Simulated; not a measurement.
# AsB2, a composed functional: a self-consistent calculation at fixed positions

Program: an electronic-structure code (development build), plane waves with its own PAW datasets. The cell is a known structure type with other elements put in, at an estimated volume. It was generated, and needn't be a real material.

## Input

Lengths are in Å, energies in eV and positions fractional. Keys for the starting density, mixing and convergence are left out.

```yaml
crystal:
  lattice:
    - [1.541945, 2.670727, 0.0]
    - [-1.541945, 2.670727, 0.0]
    - [0.0, 0.0, 3.822293]
  atoms:
    - { symbol: As, position: [0.0, 0.0, 0.0] }
    - { symbol: B, position: [0.3333, 0.3334, 0.5] }
    - { symbol: B, position: [0.6666, 0.6667, 0.5] }
kpoints:
  mp_grid: { grid: [5, 5, 3], shift: [0, 0, 0] }
magnetization:
  spin_polarized: false
scf:
  occupations: { method: fermi_dirac, width: 0.0361 }
hamiltonian:
  pseudopotentials: { kind: paw }
  xc:
    exchange: pbe
    correlation: pbe
    exx: [{ coeff: 0.218, omega: 0.674 }, { coeff: 0.068 }]
basis:
  ecutwfc: 420
```

## Result

The hybrid ran on the mesh above. Its free energy and density were then corrected to a 7×7×5 mesh, by adding the change that a PBE run showed between the two meshes.

- Free energy: -5166.6272 eV per cell, -1722.2091 eV per atom (its zero depends on the PAW datasets)
- Valence electrons: 21
- k-points at the start of the run: 18
- Spin: not polarised

Electrons near each atom are the smooth valence density's integral over a sphere (radii in Å: As 1.40, B 1.15). The spheres may overlap, only waves up to 11 Å⁻¹ are summed, and the values aren't ionic charges.

| Atom | Electrons |
|---|---|
| As 1 | 13.90 |
| B 2 | 3.09 |
| B 3 | 3.09 |

Long-wave Fourier components of the smooth valence density, as its integral over the cell times exp(-iG·r), in electrons:

| h k l | d, Å | Re | Im |
|---|---|---|---|
| 0 0 1 | 3.822 | 7.61 | 0.00 |
| 0 1 0 | 2.671 | 8.06 | 0.00 |
| 1 0 0 | 2.671 | 8.06 | 0.00 |
| 1 1 0 | 2.671 | 8.06 | 0.00 |
| 0 1 1 | 2.189 | 8.47 | 0.00 |
| 0 1 -1 | 2.189 | 8.47 | 0.00 |
| 1 0 1 | 2.189 | 8.47 | 0.00 |
| 1 0 -1 | 2.189 | 8.47 | 0.00 |
| 1 1 1 | 2.189 | 8.47 | 0.00 |
| 1 1 -1 | 2.189 | 8.47 | 0.00 |
| 0 0 2 | 1.911 | 7.83 | 0.00 |
| 0 1 2 | 1.554 | 5.22 | 0.00 |
| 0 1 -2 | 1.554 | 5.22 | 0.00 |
| 1 0 2 | 1.554 | 5.22 | 0.00 |

This state isn't known to be the ground state.
